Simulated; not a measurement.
# YbH2, r2SCAN: a self-consistent calculation at fixed positions

Program: an electronic-structure code (development build), plane waves with its own PAW datasets. The cell is a known structure type with other elements put in, then strained and with its atoms displaced. It was generated, and needn't be a real material.

## Input

Lengths are in Å, energies in eV and positions fractional. Keys for the starting density, mixing and convergence are left out.

```yaml
crystal:
  lattice:
    - [0.033029, 2.498811, 2.408505]
    - [2.537373, -0.018911, 2.460445]
    - [2.553655, 2.567033, -0.035193]
  atoms:
    - { symbol: Yb, position: [0.030685, 0.046805, 0.949929] }
    - { symbol: H, position: [0.185293, 0.277435, 0.290225] }
    - { symbol: H, position: [0.710953, 0.720708, 0.768615] }
kpoints:
  mp_grid: { grid: [6, 6, 6], shift: [0.5, 0.0, 0.0] }
magnetization:
  spin_polarized: false
scf:
  occupations: { method: fermi_dirac }
  lower_state_search: "off"
hamiltonian:
  pseudopotentials: { kind: paw }
  xc: r2scan
basis:
  ecutwfc: 500
```

## Result

- Free energy: -13839.3702 eV per cell, -4613.1234 eV per atom (its zero depends on the PAW datasets)
- Energy extrapolated to zero smearing: -13839.3213 eV per cell
- Valence electrons: 26
- k-points at the start of the run: 108
- Spin: not polarised

Electrons near each atom are the smooth valence density's integral over a sphere (radii in Å: Yb 1.40, H 0.66). The spheres may overlap, only waves up to 11 Å⁻¹ are summed, and the values aren't ionic charges.

| Atom | Electrons |
|---|---|
| Yb 1 | 22.23 |
| H 2 | 0.74 |
| H 3 | 0.75 |

Long-wave Fourier components of the smooth valence density, as the integral over the cell of the density times exp(-iG·r), in electrons:

| h k l | d, Å | Re | Im |
|---|---|---|---|
| 0 0 1 | 2.940 | 15.4 | 5.03 |
| 0 1 0 | 2.916 | 15.2 | -4.67 |
| 1 1 1 | 2.885 | 16.1 | -2.71 |
| 1 0 0 | 2.836 | 15.7 | -2.98 |
| 1 0 1 | 2.541 | 13.2 | 1.60 |
| 0 1 1 | 2.529 | 13.3 | 0.55 |
| 1 1 0 | 2.451 | 11.4 | -7.19 |
| 1 1 2 | 1.810 | 11.4 | 1.47 |
| 0 1 -1 | 1.796 | 9.47 | -5.85 |
| 1 -1 0 | 1.775 | 11.1 | 1.30 |
| 1 2 1 | 1.766 | 9.97 | -4.51 |
| 1 0 -1 | 1.754 | 9.61 | -4.55 |
| 2 1 1 | 1.734 | 10.1 | -3.22 |
| 1 0 2 | 1.549 | 7.66 | 3.55 |

This state isn't known to be the ground state.
